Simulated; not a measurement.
# Li2O4H6, revPBE: a self-consistent calculation at fixed positions

Program: an electronic-structure code (development build), plane waves with its own PAW datasets. The cell is strained, with displaced atoms. It was generated, and needn't be a real material.

## Input

Lengths are in Å, energies in eV and positions fractional. Keys for the starting density, mixing and convergence are left out.

```yaml
crystal:
  lattice:
    - [3.660497, 4.178034, -0.055627]
    - [3.683816, -4.198854, -0.045849]
    - [1.128903, 0.000448, -3.069648]
  atoms:
    - { symbol: Li, position: [0.365788, 0.662531, 0.493445] }
    - { symbol: Li, position: [0.667805, 0.358311, 0.484012] }
    - { symbol: O, position: [0.302112, 0.286302, 0.610631] }
    - { symbol: O, position: [0.705199, 0.710275, 0.411529] }
    - { symbol: O, position: [0.215907, 0.794954, 0.999591] }
    - { symbol: O, position: [0.799161, 0.20281, 0.018763] }
    - { symbol: H, position: [0.259196, 0.258256, 0.341719] }
    - { symbol: H, position: [0.739251, 0.736293, 0.6756] }
    - { symbol: H, position: [0.227047, 0.954866, 0.886508] }
    - { symbol: H, position: [0.000699, 0.767479, 0.158083] }
    - { symbol: H, position: [0.756729, 0.013866, 0.139101] }
    - { symbol: H, position: [0.992245, 0.224359, 0.86706] }
kpoints:
  mp_grid: { grid: [4, 4, 6], shift: [0.0, 0.0, 0.5] }
magnetization:
  spin_polarized: false
scf:
  occupations: { method: fermi_dirac }
  lower_state_search: "off"
hamiltonian:
  pseudopotentials: { kind: paw }
  xc: revpbe
basis:
  ecutwfc: 420
```

## Result

- Free energy: -2785.7064 eV per cell, -232.1422 eV per atom (its zero depends on the PAW datasets)
- Energy extrapolated to zero smearing: -2785.7064 eV per cell
- Valence electrons: 36
- k-points at the start of the run: 48
- Spin: not polarised

Electrons near each atom are the smooth valence density's integral over a sphere (radii in Å: Li 1.40, O 0.95, H 0.66). The spheres may overlap, only waves up to 11 Å⁻¹ are summed, and the values aren't ionic charges.

| Atom | Electrons |
|---|---|
| Li 1 | 3.71 |
| Li 2 | 3.60 |
| O 3 | 5.83 |
| O 4 | 5.89 |
| O 5 | 6.02 |
| O 6 | 5.96 |
| H 7 | 0.98 |
| H 8 | 1.07 |
| H 9 | 1.37 |
| H 10 | 0.72 |
| H 11 | 0.98 |
| H 12 | 0.89 |

Long-wave Fourier components of the smooth valence density, as its integral over the cell times exp(-iG·r), in electrons:

| h k l | d, Å | Re | Im |
|---|---|---|---|
| 0 1 0 | 5.322 | -0.68 | 0.26 |
| 1 0 0 | 5.291 | -1.75 | 0.20 |
| 1 -1 0 | 4.188 | 1.50 | 0.17 |
| 1 1 0 | 3.429 | 4.75 | -0.91 |
| 0 0 1 | 3.054 | -1.40 | -0.35 |
| 0 1 1 | 3.035 | 11.9 | -0.51 |
| 1 0 1 | 3.035 | 13.2 | -1.11 |
| 1 1 1 | 2.841 | 10.8 | -0.77 |
| 0 2 0 | 2.661 | -16.6 | -0.02 |
| 2 0 0 | 2.645 | -16.1 | 1.16 |
| 1 -2 0 | 2.592 | -5.38 | 0.57 |
| 2 -1 0 | 2.581 | -6.46 | 0.32 |
| 1 -1 1 | 2.470 | -11.9 | 1.34 |
| 1 -1 -1 | 2.465 | -12.8 | -0.38 |

This state isn't known to be the ground state.
